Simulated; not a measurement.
# Er4F12, PBE: a self-consistent calculation at fixed positions

Program: an electronic-structure code (development build), plane waves with its own PAW datasets. The cell is strained, with displaced atoms. It was generated, and needn't be a real material.

## Input

Lengths are in Å, energies in eV and positions fractional. Keys for the starting density, mixing and convergence are left out.

```yaml
crystal:
  lattice:
    - [6.314286, -0.048518, -0.040176]
    - [-0.05229, 6.767432, 0.116979]
    - [-0.027697, 0.074826, 4.198723]
  atoms:
    - { symbol: Er, position: [0.375633, 0.231824, 0.07158] }
    - { symbol: Er, position: [0.132161, 0.753549, 0.54886] }
    - { symbol: Er, position: [0.87404, 0.266399, 0.448323] }
    - { symbol: Er, position: [0.642904, 0.740431, 0.936557] }
    - { symbol: F, position: [0.531775, 0.252348, 0.582148] }
    - { symbol: F, position: [0.986817, 0.748141, 0.092826] }
    - { symbol: F, position: [0.028023, 0.259988, 0.90366] }
    - { symbol: F, position: [0.476185, 0.738414, 0.418804] }
    - { symbol: F, position: [0.16575, 0.069206, 0.391637] }
    - { symbol: F, position: [0.338648, 0.925372, 0.868644] }
    - { symbol: F, position: [0.671492, 0.450429, 0.124076] }
    - { symbol: F, position: [0.838263, 0.561645, 0.609992] }
    - { symbol: F, position: [0.84655, 0.937403, 0.6304] }
    - { symbol: F, position: [0.655133, 0.063795, 0.101164] }
    - { symbol: F, position: [0.345735, 0.582765, 0.883261] }
    - { symbol: F, position: [0.15637, 0.436402, 0.340444] }
kpoints:
  mp_grid: { grid: [3, 3, 4], shift: [0.0, 0.5, 0.5] }
magnetization:
  spin_polarized: false
scf:
  occupations: { method: fermi_dirac }
  lower_state_search: "off"
hamiltonian:
  pseudopotentials: { kind: paw }
  xc: pbe
basis:
  ecutwfc: 420
```

## Result

- Free energy: -58067.9247 eV per cell, -3629.2453 eV per atom (its zero depends on the PAW datasets)
- Energy extrapolated to zero smearing: -58066.6264 eV per cell
- Valence electrons: 172
- k-points at the start of the run: 18
- Spin: not polarised

Electrons near each atom are the smooth valence density's integral over a sphere (radii in Å: Er 1.40, F 0.96). The spheres may overlap, only waves up to 11 Å⁻¹ are summed, and the values aren't ionic charges.

| Atom | Electrons |
|---|---|
| Er 1 | 20.00 |
| Er 2 | 20.07 |
| Er 3 | 20.08 |
| Er 4 | 20.08 |
| F 5 | 6.75 |
| F 6 | 6.77 |
| F 7 | 6.76 |
| F 8 | 6.75 |
| F 9 | 6.79 |
| F 10 | 6.77 |
| F 11 | 6.79 |
| F 12 | 6.79 |
| F 13 | 6.77 |
| F 14 | 6.77 |
| F 15 | 6.77 |
| F 16 | 6.77 |

Long-wave Fourier components of the smooth valence density, as the integral over the cell of the density times exp(-iG·r), in electrons:

| h k l | d, Å | Re | Im |
|---|---|---|---|
| 0 1 0 | 6.764 | -1.77 | 1.57 |
| 1 0 0 | 6.313 | 1.10 | 0.76 |
| 1 -1 0 | 4.650 | -2.47 | -4.74 |
| 1 1 0 | 4.581 | -1.71 | -4.73 |
| 0 0 1 | 4.197 | -0.83 | -0.90 |
| 0 1 1 | 3.623 | -22.4 | 3.48 |
| 1 0 -1 | 3.515 | -34.7 | 1.17 |
| 0 1 -1 | 3.511 | 24.9 | -1.29 |
| 1 0 1 | 3.475 | -41.0 | 1.15 |
| 0 2 0 | 3.382 | -52.9 | -2.92 |
| 1 -1 -1 | 3.168 | 34.3 | -0.15 |
| 2 0 0 | 3.157 | -2.30 | -0.52 |
| 1 1 1 | 3.117 | -31.2 | 5.16 |
| 1 1 -1 | 3.072 | -35.4 | -0.97 |

This state isn't known to be the ground state. Spin polarisation was switched off, and a magnetic state may lie much lower.
